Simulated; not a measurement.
# Ce3In3Rh3, PBE: a self-consistent calculation at fixed positions

Program: an electronic-structure code (development build), plane waves with its own PAW datasets. The cell is a known structure type with other elements put in, at an estimated volume. It was generated, and needn't be a real material.

## Input

Lengths are in Å, energies in eV and positions fractional. Keys for the starting density, mixing and convergence are left out.

```yaml
crystal:
  lattice:
    - [3.76970827, 6.52932623, 0.0]
    - [-3.76970827, 6.52932623, 0.0]
    - [0.0, 0.0, 3.9350113]
  atoms:
    - { symbol: Ce, position: [0.59278, 0.40722, 0.5] }
    - { symbol: Ce, position: [0.40722, 0.0, 0.5] }
    - { symbol: Ce, position: [0.0, 0.59278, 0.5] }
    - { symbol: In, position: [0.2555, 0.7445, 0.0] }
    - { symbol: In, position: [0.7445, 0.0, 0.0] }
    - { symbol: In, position: [0.0, 0.2555, 0.0] }
    - { symbol: Rh, position: [0.0, 0.0, 0.5] }
    - { symbol: Rh, position: [0.3333, 0.3334, 0.0] }
    - { symbol: Rh, position: [0.6667, 0.6666, 0.0] }
kpoints:
  mp_grid: { grid: [3, 3, 5], shift: [0.0, 0.0, 0.0] }
magnetization:
  spin_polarized: true
scf:
  occupations: { method: fermi_dirac }
hamiltonian:
  pseudopotentials: { kind: paw }
  xc: pbe
basis:
  ecutwfc: 420
```

## Result

- Free energy: -55735.3799 eV per cell, -6192.8200 eV per atom (its zero depends on the PAW datasets)
- Energy extrapolated to zero smearing: -55735.1291 eV per cell
- Valence electrons: 126
- k-points at the start of the run: 12
- Spin: collinear, with every site's spin moment under 0.01 μB

Electrons near each atom are the smooth valence density's integral over a sphere (radii in Å: Ce 1.40, In 1.40, Rh 1.40). The spheres may overlap, only waves up to 11 Å⁻¹ are summed, and the values aren't ionic charges.

| Atom | Electrons |
|---|---|
| Ce 1 | 9.40 |
| Ce 2 | 9.40 |
| Ce 3 | 9.40 |
| In 4 | 11.66 |
| In 5 | 11.66 |
| In 6 | 11.66 |
| Rh 7 | 16.35 |
| Rh 8 | 16.30 |
| Rh 9 | 16.30 |

Long-wave Fourier components of the smooth valence density, as its integral over the cell times exp(-iG·r), in electrons:

| h k l | d, Å | Re | Im |
|---|---|---|---|
| 0 1 0 | 6.529 | 4.18 | 0.00 |
| 1 0 0 | 6.529 | 4.20 | 0.00 |
| 1 1 0 | 6.529 | 4.20 | 0.00 |
| 0 0 1 | 3.935 | 20.8 | 0.00 |
| 1 2 0 | 3.770 | 20.1 | 5.88 |
| 1 -1 0 | 3.770 | 20.1 | 5.88 |
| 2 1 0 | 3.770 | 20.1 | -5.88 |
| 0 1 1 | 3.370 | -12.2 | 0.00 |
| 0 1 -1 | 3.370 | -12.2 | 0.00 |
| 1 0 1 | 3.370 | -12.2 | 0.00 |
| 1 0 -1 | 3.370 | -12.2 | 0.00 |
| 1 1 1 | 3.370 | -12.2 | 0.00 |
| 1 1 -1 | 3.370 | -12.2 | 0.00 |
| 0 2 0 | 3.265 | 1.29 | 0.00 |

This state isn't known to be the ground state. An open f shell has many self-consistent states, and a run often ends in a higher one.
